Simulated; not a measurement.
# Ga2Mo6, PBE with spin-orbit coupling: a self-consistent calculation at fixed positions

Program: an electronic-structure code (development build), plane waves with its own PAW datasets. The cell matches entry 4003988 of the Crystallography Open Database, at 0.973 times its volume per atom.

## Input

Lengths are in Å, energies in eV and positions fractional. Keys for the starting density, mixing and convergence are left out.

```yaml
crystal:
  lattice:
    - [4.894678, 0.0, 0.0]
    - [0.0, 4.894678, 0.0]
    - [0.0, 0.0, 4.894678]
  atoms:
    - { symbol: Ga, position: [0.0, 0.0, 0.0] }
    - { symbol: Ga, position: [0.5, 0.5, 0.5] }
    - { symbol: Mo, position: [0.25, 0.0, 0.5] }
    - { symbol: Mo, position: [0.5, 0.75, 0.0] }
    - { symbol: Mo, position: [0.75, 0.0, 0.5] }
    - { symbol: Mo, position: [0.5, 0.25, 0.0] }
    - { symbol: Mo, position: [0.0, 0.5, 0.75] }
    - { symbol: Mo, position: [0.0, 0.5, 0.25] }
kpoints:
  mp_grid: { grid: [4, 4, 4], shift: [0.5, 0.5, 0.5] }
magnetization:
  noncollinear: true
  spin_orbit: true
scf:
  occupations: { method: fermi_dirac }
hamiltonian:
  pseudopotentials: { kind: paw_fr }
  xc: pbe
basis:
  ecutwfc: 420
```

## Result

- Free energy: -37310.7141 eV per cell, -4663.8393 eV per atom (its zero depends on the PAW datasets)
- Energy extrapolated to zero smearing: -37310.6768 eV per cell
- Valence electrons: 110
- k-points at the start of the run: 4
- Spin: spinor wavefunctions, with every site's spin moment under 0.01 μB

Electrons near each atom are the smooth valence density's integral over a sphere (radii in Å: Ga 1.40, Mo 1.40). The spheres may overlap, only waves up to 11 Å⁻¹ are summed, and the values aren't ionic charges.

| Atom | Electrons |
|---|---|
| Ga 1 | 12.60 |
| Ga 2 | 12.60 |
| Mo 3 | 13.02 |
| Mo 4 | 13.02 |
| Mo 5 | 13.02 |
| Mo 6 | 13.02 |
| Mo 7 | 13.02 |
| Mo 8 | 13.02 |

Long-wave Fourier components of the smooth valence density, as its integral over the cell times exp(-iG·r), in electrons:

| h k l | d, Å | Re | Im |
|---|---|---|---|
| 0 1 1 | 3.461 | 1.87 | 0.00 |
| 0 1 -1 | 3.461 | 1.87 | 0.00 |
| 1 0 1 | 3.461 | 1.87 | 0.00 |
| 1 0 -1 | 3.461 | 1.87 | 0.00 |
| 1 1 0 | 3.461 | 1.87 | 0.00 |
| 1 -1 0 | 3.461 | 1.87 | 0.00 |
| 0 0 2 | 2.447 | 28.1 | 0.00 |
| 0 2 0 | 2.447 | 28.1 | 0.00 |
| 2 0 0 | 2.447 | 28.1 | 0.00 |
| 0 1 2 | 2.189 | 20.2 | 0.00 |
| 0 1 -2 | 2.189 | 20.2 | 0.00 |
| 0 2 1 | 2.189 | -20.2 | 0.00 |
| 0 2 -1 | 2.189 | -20.2 | 0.00 |
| 1 0 2 | 2.189 | -20.2 | 0.00 |

This state isn't known to be the ground state.
